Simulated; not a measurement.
# AgTe3, PBE: a self-consistent calculation at fixed positions

Program: an electronic-structure code (development build), plane waves with its own PAW datasets. The cell is strained, with displaced atoms. It was generated, and needn't be a real material.

## Input

Lengths are in Å, energies in eV and positions fractional. Keys for the starting density, mixing and convergence are left out.

```yaml
crystal:
  lattice:
    - [4.256497, 2.447824, 1.684044]
    - [-4.251761, 2.430857, 1.69649]
    - [-0.012326, -4.916047, 1.743344]
  atoms:
    - { symbol: Ag, position: [0.996632, 0.999011, 0.985605] }
    - { symbol: Te, position: [0.516523, 0.017449, 0.513029] }
    - { symbol: Te, position: [0.508772, 0.505155, 0.024593] }
    - { symbol: Te, position: [0.00749, 0.501099, 0.507315] }
kpoints:
  mp_grid: { grid: [4, 4, 4], shift: [0.5, 0.5, 0.0] }
magnetization:
  spin_polarized: false
scf:
  occupations: { method: fermi_dirac }
  lower_state_search: "off"
hamiltonian:
  pseudopotentials: { kind: paw }
  xc: pbe
basis:
  ecutwfc: 420
```

## Result

- Free energy: -28530.1635 eV per cell, -7132.5409 eV per atom (its zero depends on the PAW datasets)
- Energy extrapolated to zero smearing: -28530.1086 eV per cell
- Valence electrons: 67
- k-points at the start of the run: 32
- Spin: not polarised

Electrons near each atom are the smooth valence density's integral over a sphere (radii in Å: Ag 1.40, Te 1.40). The spheres may overlap, only waves up to 11 Å⁻¹ are summed, and the values aren't ionic charges.

| Atom | Electrons |
|---|---|
| Ag 1 | 17.98 |
| Te 2 | 14.07 |
| Te 3 | 14.06 |
| Te 4 | 14.07 |

Long-wave Fourier components of the smooth valence density, as the integral over the cell of the density times exp(-iG·r), in electrons:

| h k l | d, Å | Re | Im |
|---|---|---|---|
| 1 0 -1 | 4.255 | 3.44 | -2.49 |
| 1 -1 0 | 4.254 | 3.42 | 0.37 |
| 0 1 -1 | 4.241 | 3.45 | -1.94 |
| 0 0 1 | 4.233 | 3.27 | 1.07 |
| 0 1 0 | 4.194 | 3.37 | -0.73 |
| 1 0 0 | 4.189 | 3.49 | 1.63 |
| 1 -1 -1 | 3.008 | 40.6 | 1.15 |
| 1 -1 1 | 2.994 | 40.3 | -1.83 |
| 1 1 -1 | 2.967 | 40.2 | -1.47 |
| 1 0 -2 | 2.461 | 3.03 | -3.76 |
| 2 -1 -1 | 2.459 | 2.91 | -1.36 |
| 0 1 -2 | 2.455 | 3.05 | -4.21 |
| 1 1 -2 | 2.452 | 2.60 | 0.14 |
| 1 -2 1 | 2.451 | 2.95 | 3.04 |

This state isn't known to be the ground state.
